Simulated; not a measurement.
# Li3BrSb, a composed functional: a self-consistent calculation at fixed positions

Program: an electronic-structure code (development build), plane waves with its own PAW datasets. The cell is a known structure type with other elements put in, then strained and with its atoms displaced. It was generated, and needn't be a real material.

## Input

Lengths are in Å, energies in eV and positions fractional. Keys for the starting density, mixing and convergence are left out.

```yaml
crystal:
  lattice:
    - [4.317551, -0.020165, -0.029111]
    - [-0.020165, 4.444224, -0.000238]
    - [-0.029111, -0.000238, 4.540909]
  atoms:
    - { symbol: Li, position: [0.521189, 0.000683, 0.980352] }
    - { symbol: Li, position: [0.015487, 0.494902, 0.990359] }
    - { symbol: Li, position: [0.044048, 0.011594, 0.498513] }
    - { symbol: Br, position: [0.509926, 0.501361, 0.454751] }
    - { symbol: Sb, position: [0.996407, 0.989042, 0.968578] }
kpoints:
  mp_grid: { grid: [3, 3, 3], shift: [0, 0, 0] }
magnetization:
  spin_polarized: false
scf:
  occupations: { method: gaussian, width: 0.1426 }
hamiltonian:
  pseudopotentials: { kind: paw }
  xc: { exchange: pbesol, correlation: pbesol, exx: { coeff: 0.349 } }
basis:
  ecutwfc: 420
```

## Result

The hybrid ran on the mesh above. Its free energy and density were then corrected to a 4×4×4 mesh, by adding the change that a PBEsol run showed between the two meshes.

- Free energy: -9811.4988 eV per cell, -1962.2998 eV per atom (its zero depends on the PAW datasets)
- Valence electrons: 31
- k-points at the start of the run: 14
- Spin: not polarised

Electrons near each atom are the smooth valence density's integral over a sphere (radii in Å: Li 1.40, Br 1.40, Sb 1.40). The spheres may overlap, only waves up to 11 Å⁻¹ are summed, and the values aren't ionic charges.

| Atom | Electrons |
|---|---|
| Li 1 | 3.55 |
| Li 2 | 3.33 |
| Li 3 | 3.22 |
| Br 4 | 6.00 |
| Sb 5 | 13.69 |

Long-wave Fourier components of the smooth valence density, as its integral over the cell times exp(-iG·r), in electrons:

| h k l | d, Å | Re | Im |
|---|---|---|---|
| 0 0 1 | 4.541 | 9.25 | 1.39 |
| 0 1 0 | 4.444 | 9.18 | 0.59 |
| 1 0 0 | 4.317 | 9.07 | 0.03 |
| 0 1 -1 | 3.176 | 10.5 | -2.17 |
| 0 1 1 | 3.176 | 10.3 | 3.53 |
| 1 0 -1 | 3.150 | 10.4 | -1.97 |
| 1 -1 0 | 3.111 | 10.4 | -0.48 |
| 1 0 1 | 3.108 | 10.2 | 3.15 |
| 1 1 0 | 3.082 | 10.2 | 0.36 |
| 1 -1 -1 | 2.578 | 0.61 | -0.09 |
| 1 1 -1 | 2.562 | 0.87 | 1.11 |
| 1 -1 1 | 2.555 | 0.63 | 1.16 |
| 1 1 1 | 2.539 | 0.50 | 2.37 |
| 0 0 2 | 2.270 | 12.0 | 3.94 |

This state isn't known to be the ground state.
